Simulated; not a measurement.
# DyYb3Mg4Pd4, PBE: a self-consistent calculation at fixed positions

Program: an electronic-structure code (development build), plane waves with its own PAW datasets. The cell is a crystal's, with a point defect. It was generated, and needn't be a real material.

## Input

Lengths are in Å, energies in eV and positions fractional. Keys for the starting density, mixing and convergence are left out.

```yaml
crystal:
  lattice:
    - [7.140161, -0.02471, -0.071059]
    - [-0.014374, 4.212328, -0.042863]
    - [-0.082857, -0.085919, 8.479423]
  atoms:
    - { symbol: Dy, position: [0.005511, 0.25402, 0.672907] }
    - { symbol: Yb, position: [0.448872, 0.760816, 0.161861] }
    - { symbol: Yb, position: [0.552591, 0.267962, 0.83321] }
    - { symbol: Yb, position: [0.956801, 0.71014, 0.305703] }
    - { symbol: Mg, position: [0.150843, 0.267802, 0.049862] }
    - { symbol: Mg, position: [0.342634, 0.783471, 0.571576] }
    - { symbol: Mg, position: [0.650909, 0.222073, 0.455635] }
    - { symbol: Mg, position: [0.866808, 0.746947, 0.932394] }
    - { symbol: Pd, position: [0.277698, 0.213858, 0.371917] }
    - { symbol: Pd, position: [0.216635, 0.719668, 0.825415] }
    - { symbol: Pd, position: [0.781163, 0.252886, 0.114672] }
    - { symbol: Pd, position: [0.731295, 0.726014, 0.626338] }
kpoints:
  mp_grid: { grid: [3, 4, 2], shift: [0.5, 0.5, 0.5] }
magnetization:
  spin_polarized: false
scf:
  occupations: { method: fermi_dirac }
  lower_state_search: "off"
hamiltonian:
  pseudopotentials: { kind: paw }
  xc: pbe
basis:
  ecutwfc: 420
```

## Result

- Free energy: -87580.3208 eV per cell, -7298.3601 eV per atom (its zero depends on the PAW datasets)
- Energy extrapolated to zero smearing: -87579.7495 eV per cell
- Valence electrons: 204
- k-points at the start of the run: 12
- Spin: not polarised

Electrons near each atom are the smooth valence density's integral over a sphere (radii in Å: Dy 1.40, Yb 1.40, Mg 1.40, Pd 1.40). The spheres may overlap, only waves up to 11 Å⁻¹ are summed, and the values aren't ionic charges.

| Atom | Electrons |
|---|---|
| Dy 1 | 17.99 |
| Yb 2 | 22.03 |
| Yb 3 | 22.07 |
| Yb 4 | 22.06 |
| Mg 5 | 9.08 |
| Mg 6 | 9.24 |
| Mg 7 | 9.12 |
| Mg 8 | 9.19 |
| Pd 9 | 17.32 |
| Pd 10 | 17.42 |
| Pd 11 | 17.38 |
| Pd 12 | 17.42 |

Long-wave Fourier components of the smooth valence density, as its integral over the cell times exp(-iG·r), in electrons:

| h k l | d, Å | Re | Im |
|---|---|---|---|
| 0 0 1 | 8.477 | 3.58 | 1.87 |
| 1 0 0 | 7.139 | 0.51 | 4.82 |
| 1 0 -1 | 5.515 | -4.81 | 4.06 |
| 1 0 1 | 5.408 | -12.5 | -0.94 |
| 0 0 2 | 4.238 | -25.3 | -4.15 |
| 0 1 0 | 4.212 | -5.91 | 3.31 |
| 0 1 -1 | 3.803 | -14.7 | 1.23 |
| 0 1 1 | 3.741 | 5.67 | -7.10 |
| 1 0 -2 | 3.677 | -25.8 | 4.71 |
| 1 -1 0 | 3.639 | -13.9 | -9.04 |
| 1 1 0 | 3.616 | -0.18 | -0.27 |
| 1 0 2 | 3.613 | 14.0 | 6.95 |
| 2 0 0 | 3.570 | -0.07 | 9.34 |
| 1 1 -1 | 3.360 | 25.7 | -9.57 |

This state isn't known to be the ground state.
